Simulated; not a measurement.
# Pb4Pd2, PBE +U: a self-consistent calculation at fixed positions

Program: an electronic-structure code (development build), plane waves with its own PAW datasets. The cell is strained, with displaced atoms. It was generated, and needn't be a real material.

## Input

Lengths are in Å, energies in eV and positions fractional. Keys for the starting density, mixing and convergence are left out.

```yaml
crystal:
  lattice:
    - [-3.521391, 3.560201, 2.900933]
    - [3.518309, -3.565417, 2.903439]
    - [3.479747, 3.523773, -2.907056]
  atoms:
    - { symbol: Pb, position: [0.643148, 0.156249, 0.822348] }
    - { symbol: Pb, position: [0.155586, 0.324733, 0.519399] }
    - { symbol: Pb, position: [0.348542, 0.860129, 0.173365] }
    - { symbol: Pb, position: [0.813956, 0.62975, 0.500964] }
    - { symbol: Pd, position: [0.244086, 0.240278, 0.002557], spin: 1, spin_axis: [-0.87229, 0.12665, 0.47231] }
    - { symbol: Pd, position: [0.727745, 0.751108, 0.012491], spin: 1, spin_axis: [-0.6574, -0.75206, -0.04731] }
kpoints:
  mp_grid: { grid: [4, 4, 4], shift: [0.5, 0.5, 0.5] }
magnetization:
  noncollinear: true
  spin_orbit: false
scf:
  occupations: { method: fermi_dirac, width: 0.0207 }
hamiltonian:
  pseudopotentials: { kind: paw }
  xc: pbe
  hubbard:
    projectors: all-electron-ortho-atomic
    sites: [{ species: Pd, l: d, u_eff: 2.75 }]
basis:
  ecutwfc: 420
```

## Result

- Free energy: -61570.8787 eV per cell, -10261.8131 eV per atom (its zero depends on the PAW datasets)
- Energy extrapolated to zero smearing: -61570.8750 eV per cell
- Valence electrons: 92
- k-points at the start of the run: 64
- Spin: spinor wavefunctions, with every site's spin moment under 0.01 μB

Electrons near each atom are the smooth valence density's integral over a sphere (radii in Å: Pb 1.40, Pd 1.40). The spheres may overlap, only waves up to 11 Å⁻¹ are summed, and the values aren't ionic charges.

| Atom | Electrons |
|---|---|
| Pb 1 | 11.99 |
| Pb 2 | 12.00 |
| Pb 3 | 12.01 |
| Pb 4 | 11.99 |
| Pd 5 | 17.31 |
| Pd 6 | 17.30 |

Eigenvalues of the Hubbard occupation matrices (spin and orbital together):

- Pd 5 4d: 0.94 0.94 0.95 0.95 0.95 0.95 0.96 0.96 0.96 0.96
- Pd 6 4d: 0.93 0.93 0.95 0.95 0.95 0.95 0.96 0.96 0.96 0.96

Long-wave Fourier components of the smooth valence density, as the integral over the cell of the density times exp(-iG·r), in electrons:

| h k l | d, Å | Re | Im |
|---|---|---|---|
| 1 -1 0 | 5.008 | 18.5 | -0.26 |
| 0 0 1 | 4.949 | 18.7 | 0.06 |
| 0 1 -1 | 4.494 | 1.52 | 2.81 |
| 1 0 0 | 4.486 | -4.09 | 0.48 |
| 1 0 -1 | 4.470 | -4.02 | -1.93 |
| 0 1 0 | 4.465 | 1.56 | -2.27 |
| 1 -1 1 | 3.542 | 9.97 | 0.62 |
| 1 -1 -1 | 3.499 | 11.2 | 2.20 |
| 1 1 -1 | 2.902 | 5.42 | 0.05 |
| 1 -2 1 | 2.787 | 21.4 | -2.58 |
| 2 -1 0 | 2.784 | 19.0 | 1.08 |
| 2 -1 -1 | 2.770 | -23.1 | -2.79 |
| 1 -2 0 | 2.770 | -18.7 | 1.60 |
| 0 1 -2 | 2.768 | -20.5 | -0.75 |

This state isn't known to be the ground state.
